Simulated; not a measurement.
# CrSe, r2SCAN: a self-consistent calculation at fixed positions

Program: an electronic-structure code (development build), plane waves with its own PAW datasets. The cell is a known structure type with other elements put in, at an estimated volume. It was generated, and needn't be a real material.

## Input

Lengths are in Å, energies in eV and positions fractional. Keys for the starting density, mixing and convergence are left out.

```yaml
crystal:
  lattice:
    - [0.0, 2.66658636, 2.66658636]
    - [2.66658636, 0.0, 2.66658636]
    - [2.66658636, 2.66658636, 0.0]
  atoms:
    - { symbol: Cr, position: [0.0, 0.0, 0.0], spin: 4.0 }
    - { symbol: Se, position: [0.5, 0.5, 0.5] }
kpoints:
  mp_grid: { grid: [6, 6, 6], shift: [0.0, 0.0, 0.0] }
magnetization:
  spin_polarized: true
scf:
  occupations: { method: fermi_dirac, width: 0.0996 }
hamiltonian:
  pseudopotentials: { kind: paw }
  xc: r2scan
basis:
  ecutwfc: 500
```

## Result

- Free energy: -8862.2196 eV per cell, -4431.1098 eV per atom (its zero depends on the PAW datasets)
- Energy extrapolated to zero smearing: -8862.2016 eV per cell
- Valence electrons: 30
- k-points at the start of the run: 16
- Spin: collinear
- Total spin moment of the cell: about 4.0 μB

Electrons near each atom are the smooth valence density's integral over a sphere (radii in Å: Cr 1.40, Se 1.40). The spheres may overlap, only waves up to 11 Å⁻¹ are summed, and the values aren't ionic charges. The spin moments are the program's own, from other spheres that don't overlap.

| Atom | Electrons | Spin moment, μB |
|---|---|---|
| Cr 1 | 13.02 | 3.69 |
| Se 2 | 15.25 | -0.09 |

Long-wave Fourier components of the smooth valence density, as the integral over the cell of the density times exp(-iG·r), in electrons:

| h k l | d, Å | Re | Im |
|---|---|---|---|
| 0 0 1 | 3.079 | -1.56 | 0.00 |
| 0 1 0 | 3.079 | -1.56 | 0.00 |
| 1 0 0 | 3.079 | -1.56 | 0.00 |
| 1 1 1 | 3.079 | -1.56 | 0.00 |
| 0 1 1 | 2.667 | 18.7 | 0.00 |
| 1 0 1 | 2.667 | 18.7 | 0.00 |
| 1 1 0 | 2.667 | 18.7 | 0.00 |
| 1 2 1 | 1.886 | 13.6 | 0.00 |
| 2 1 1 | 1.886 | 13.6 | 0.00 |
| 0 1 -1 | 1.886 | 13.6 | 0.00 |
| 1 0 -1 | 1.886 | 13.6 | 0.00 |
| 1 1 2 | 1.886 | 13.6 | 0.00 |
| 1 -1 0 | 1.886 | 13.6 | 0.00 |
| 0 1 2 | 1.608 | -0.96 | 0.00 |

This state isn't known to be the ground state.
